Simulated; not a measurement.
# Si4Rb2, HSE06: a self-consistent calculation at fixed positions

Program: an electronic-structure code (development build), plane waves with its own PAW datasets. The cell is a known structure type with other elements put in, at an estimated volume. It was generated, and needn't be a real material.

## Input

Lengths are in Å, energies in eV and positions fractional. Keys for the starting density, mixing and convergence are left out.

```yaml
crystal:
  lattice:
    - [0.0, 4.453765, 0.0]
    - [4.453765, 0.0, 0.0]
    - [2.226882, 2.226882, -7.345299]
  atoms:
    - { symbol: Si, position: [0.416, 0.416, 0.168] }
    - { symbol: Si, position: [0.166, 0.666, 0.668] }
    - { symbol: Si, position: [0.334, 0.834, 0.332] }
    - { symbol: Si, position: [0.584, 0.584, 0.832] }
    - { symbol: Rb, position: [0.0, 0.0, 0.0] }
    - { symbol: Rb, position: [0.75, 0.25, 0.5] }
kpoints:
  mp_grid: { grid: [3, 3, 1], shift: [0, 0, 0] }
magnetization:
  spin_polarized: false
scf:
  occupations: { method: cold, width: 0.0544 }
hamiltonian:
  pseudopotentials: { kind: paw }
  xc: hse06
basis:
  ecutwfc: 420
```

## Result

The hybrid ran on the mesh above. Its free energy and density were then corrected to a 4×4×3 mesh, by adding the change that a PBE run showed between the two meshes.

- Free energy: -9081.7659 eV per cell, -1513.6276 eV per atom (its zero depends on the PAW datasets)
- Valence electrons: 34
- k-points at the start of the run: 4
- Spin: not polarised

Electrons near each atom are the smooth valence density's integral over a sphere (radii in Å: Si 1.40, Rb 1.40). The spheres may overlap, only waves up to 11 Å⁻¹ are summed, and the values aren't ionic charges.

| Atom | Electrons |
|---|---|
| Si 1 | 3.18 |
| Si 2 | 3.18 |
| Si 3 | 3.18 |
| Si 4 | 3.18 |
| Rb 5 | 7.56 |
| Rb 6 | 7.56 |

Long-wave Fourier components of the smooth valence density, as its integral over the cell times exp(-iG·r), in electrons:

| h k l | d, Å | Re | Im |
|---|---|---|---|
| 0 1 0 | 4.262 | 2.28 | -2.28 |
| 0 1 1 | 4.262 | 2.28 | 2.28 |
| 1 0 0 | 4.262 | 2.28 | 2.28 |
| 1 0 1 | 4.262 | 2.28 | -2.28 |
| 0 0 2 | 3.673 | 6.78 | 0.00 |
| 0 1 2 | 3.295 | 4.65 | -4.65 |
| 0 1 -1 | 3.295 | 4.65 | 4.65 |
| 1 0 2 | 3.295 | 4.65 | 4.65 |
| 1 0 -1 | 3.295 | 4.65 | -4.65 |
| 1 1 0 | 2.894 | 9.78 | 0.00 |
| 1 1 2 | 2.894 | 9.81 | 0.00 |
| 1 -1 1 | 2.894 | 9.78 | 0.00 |
| 1 -1 -1 | 2.894 | 9.78 | 0.00 |
| 0 1 3 | 2.453 | 3.82 | 3.82 |

This state isn't known to be the ground state.
